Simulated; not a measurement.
# La2Se4V2O2, PBE: a self-consistent calculation at fixed positions

Program: an electronic-structure code (development build), plane waves with its own PAW datasets. The cell is strained, with displaced atoms. It was generated, and needn't be a real material.

## Input

Lengths are in Å, energies in eV and positions fractional. Keys for the starting density, mixing and convergence are left out.

```yaml
crystal:
  lattice:
    - [-0.109583, 3.992755, 0.047378]
    - [5.761267, -2.161524, 0.038894]
    - [-0.062649, -0.103658, -8.506606]
  atoms:
    - { symbol: La, position: [0.238086, 0.458523, 0.803503] }
    - { symbol: La, position: [0.739043, 0.52971, 0.205642] }
    - { symbol: Se, position: [0.948922, 0.902904, 0.79647] }
    - { symbol: Se, position: [0.039898, 0.100495, 0.207533] }
    - { symbol: Se, position: [0.614649, 0.272974, 0.534377] }
    - { symbol: Se, position: [0.370497, 0.721112, 0.453552] }
    - { symbol: V, position: [0.489449, 0.996536, 0.993275] }
    - { symbol: V, position: [0.030932, 0.012959, 0.492505] }
    - { symbol: O, position: [0.642619, 0.314798, 0.944652] }
    - { symbol: O, position: [0.30964, 0.680094, 0.046715] }
kpoints:
  mp_grid: { grid: [5, 3, 2], shift: [0.5, 0.0, 0.5] }
magnetization:
  spin_polarized: false
scf:
  occupations: { method: fermi_dirac }
  lower_state_search: "off"
hamiltonian:
  pseudopotentials: { kind: paw }
  xc: pbe
basis:
  ecutwfc: 420
```

## Result

- Free energy: -41348.8410 eV per cell, -4134.8841 eV per atom (its zero depends on the PAW datasets)
- Energy extrapolated to zero smearing: -41348.6426 eV per cell
- Valence electrons: 124
- k-points at the start of the run: 15
- Spin: not polarised

Electrons near each atom are the smooth valence density's integral over a sphere (radii in Å: La 1.40, Se 1.40, V 1.40, O 0.95). The spheres may overlap, only waves up to 11 Å⁻¹ are summed, and the values aren't ionic charges.

| Atom | Electrons |
|---|---|
| La 1 | 8.20 |
| La 2 | 8.18 |
| Se 3 | 15.13 |
| Se 4 | 15.15 |
| Se 5 | 15.19 |
| Se 6 | 15.11 |
| V 7 | 12.62 |
| V 8 | 12.21 |
| O 9 | 5.71 |
| O 10 | 5.70 |

Long-wave Fourier components of the smooth valence density, as its integral over the cell times exp(-iG·r), in electrons:

| h k l | d, Å | Re | Im |
|---|---|---|---|
| 0 0 1 | 8.504 | -4.30 | -1.15 |
| 0 1 0 | 5.699 | 20.9 | -1.63 |
| 0 1 -1 | 4.777 | 4.47 | 0.83 |
| 0 1 1 | 4.692 | -0.39 | 1.80 |
| 0 0 2 | 4.252 | 18.8 | 5.17 |
| 1 -1 0 | 3.832 | 5.96 | -1.53 |
| 1 0 0 | 3.699 | 0.80 | -3.27 |
| 1 -1 -1 | 3.516 | -9.15 | 1.09 |
| 1 -1 1 | 3.471 | 2.03 | 0.95 |
| 0 1 -2 | 3.440 | 15.1 | -1.81 |
| 1 0 -1 | 3.429 | 4.20 | 1.59 |
| 0 1 2 | 3.377 | -9.22 | 0.51 |
| 1 0 1 | 3.356 | -3.67 | 0.53 |
| 1 -1 -2 | 2.871 | -28.2 | -3.15 |

This state isn't known to be the ground state.
